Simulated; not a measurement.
# SrAu5, r2SCAN: a self-consistent calculation at fixed positions

Program: an electronic-structure code (development build), plane waves with its own PAW datasets. The cell matches entry 1510572 of the Crystallography Open Database, at 0.981 times its volume per atom.

## Input

Lengths are in Å, energies in eV and positions fractional. Keys for the starting density, mixing and convergence are left out.

```yaml
crystal:
  lattice:
    - [2.795691, 4.842273, 0.0]
    - [-2.795691, 4.842273, 0.0]
    - [0.0, 0.0, 4.586781]
  atoms:
    - { symbol: Sr, position: [0.0, 0.0, 0.0] }
    - { symbol: Au, position: [0.3333, 0.3334, 0.0] }
    - { symbol: Au, position: [0.6666, 0.6667, 0.0] }
    - { symbol: Au, position: [0.5, 0.5, 0.5] }
    - { symbol: Au, position: [0.5, 0.0, 0.5] }
    - { symbol: Au, position: [0.0, 0.5, 0.5] }
kpoints:
  mp_grid: { grid: [4, 4, 4], shift: [0.0, 0.0, 0.0] }
magnetization:
  spin_polarized: false
scf:
  occupations: { method: fermi_dirac }
  lower_state_search: "off"
hamiltonian:
  pseudopotentials: { kind: paw }
  xc: r2scan
basis:
  ecutwfc: 500
```

## Result

- Free energy: -69375.5038 eV per cell, -11562.5840 eV per atom (its zero depends on the PAW datasets)
- Energy extrapolated to zero smearing: -69375.4628 eV per cell
- Valence electrons: 105
- k-points at the start of the run: 21
- Spin: not polarised

Electrons near each atom are the smooth valence density's integral over a sphere (radii in Å: Sr 1.40, Au 1.40). The spheres may overlap, only waves up to 11 Å⁻¹ are summed, and the values aren't ionic charges.

| Atom | Electrons |
|---|---|
| Sr 1 | 8.00 |
| Au 2 | 17.95 |
| Au 3 | 17.95 |
| Au 4 | 17.94 |
| Au 5 | 17.95 |
| Au 6 | 17.95 |

Long-wave Fourier components of the smooth valence density, as its integral over the cell times exp(-iG·r), in electrons:

| h k l | d, Å | Re | Im |
|---|---|---|---|
| 0 1 0 | 4.842 | -24.3 | 0.00 |
| 1 0 0 | 4.842 | -24.3 | 0.00 |
| 1 1 0 | 4.842 | -24.3 | 0.00 |
| 0 0 1 | 4.587 | -8.47 | 0.00 |
| 0 1 1 | 3.330 | 5.14 | 0.00 |
| 0 1 -1 | 3.330 | 5.14 | 0.00 |
| 1 0 1 | 3.330 | 5.14 | 0.00 |
| 1 0 -1 | 3.330 | 5.14 | 0.00 |
| 1 1 1 | 3.330 | 5.15 | 0.00 |
| 1 1 -1 | 3.330 | 5.15 | 0.00 |
| 1 -1 0 | 2.796 | 15.1 | 0.01 |
| 1 2 0 | 2.796 | 15.1 | -0.01 |
| 2 1 0 | 2.796 | 15.1 | 0.01 |
| 0 2 0 | 2.421 | 22.0 | 0.01 |

This state isn't known to be the ground state.
